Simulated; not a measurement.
# P2O8Cu2, r2SCAN: a self-consistent calculation at fixed positions

Program: an electronic-structure code (development build), plane waves with its own PAW datasets. The cell is a known structure type with other elements put in, at an estimated volume. It was generated, and needn't be a real material.

## Input

Lengths are in Å, energies in eV and positions fractional. Keys for the starting density, mixing and convergence are left out.

```yaml
crystal:
  lattice:
    - [3.5349662, 3.53163153, 0.0]
    - [3.5349662, -3.53163153, 0.0]
    - [0.0, 0.0, -6.9826326]
  atoms:
    - { symbol: P, position: [0.3001, 0.3001, 0.0] }
    - { symbol: P, position: [0.6999, 0.6999, 0.5] }
    - { symbol: O, position: [0.5869, 0.2609, 0.0622] }
    - { symbol: O, position: [0.4131, 0.7391, 0.5622] }
    - { symbol: O, position: [0.2609, 0.5869, 0.9378] }
    - { symbol: O, position: [0.7391, 0.4131, 0.4378] }
    - { symbol: Cu, position: [0.2006, 0.7994, 0.75] }
    - { symbol: Cu, position: [0.7994, 0.2006, 0.25] }
    - { symbol: O, position: [0.24, 0.1214, 0.8317] }
    - { symbol: O, position: [0.76, 0.8786, 0.3317] }
    - { symbol: O, position: [0.1214, 0.24, 0.1683] }
    - { symbol: O, position: [0.8786, 0.76, 0.6683] }
kpoints:
  mp_grid: { grid: [4, 4, 3], shift: [0.0, 0.0, 0.0] }
magnetization:
  spin_polarized: false
scf:
  occupations: { method: fermi_dirac, width: 0.0351 }
  lower_state_search: "off"
hamiltonian:
  pseudopotentials: { kind: paw }
  xc: r2scan
basis:
  ecutwfc: 500
```

## Result

- Free energy: -19323.1610 eV per cell, -1610.2634 eV per atom (its zero depends on the PAW datasets)
- Energy extrapolated to zero smearing: -19323.1244 eV per cell
- Valence electrons: 96
- k-points at the start of the run: 14
- Spin: not polarised

Electrons near each atom are the smooth valence density's integral over a sphere (radii in Å: P 1.39, O 0.95, Cu 1.40). The spheres may overlap, only waves up to 11 Å⁻¹ are summed, and the values aren't ionic charges.

| Atom | Electrons |
|---|---|
| P 1 | 10.37 |
| P 2 | 10.37 |
| O 3 | 6.00 |
| O 4 | 6.00 |
| O 5 | 6.00 |
| O 6 | 6.00 |
| Cu 7 | 20.92 |
| Cu 8 | 20.92 |
| O 9 | 6.01 |
| O 10 | 6.01 |
| O 11 | 6.01 |
| O 12 | 6.01 |

Long-wave Fourier components of the smooth valence density, as its integral over the cell times exp(-iG·r), in electrons:

| h k l | d, Å | Re | Im |
|---|---|---|---|
| 0 1 0 | 4.997 | 6.84 | 0.00 |
| 1 0 0 | 4.997 | 6.84 | 0.00 |
| 0 1 1 | 4.064 | -39.1 | -17.8 |
| 0 1 -1 | 4.064 | 39.1 | -17.8 |
| 1 0 1 | 4.064 | 39.1 | -17.8 |
| 1 0 -1 | 4.064 | -39.1 | -17.8 |
| 1 1 0 | 3.535 | 25.8 | 0.00 |
| 1 -1 0 | 3.532 | -15.4 | 0.00 |
| 0 0 2 | 3.491 | -22.7 | 0.00 |
| 1 1 1 | 3.154 | 0.00 | 8.95 |
| 1 1 -1 | 3.154 | 0.00 | 8.95 |
| 1 -1 1 | 3.151 | 21.6 | 0.00 |
| 1 -1 -1 | 3.151 | -21.6 | 0.00 |
| 0 1 2 | 2.862 | -18.7 | 0.12 |

This state isn't known to be the ground state.
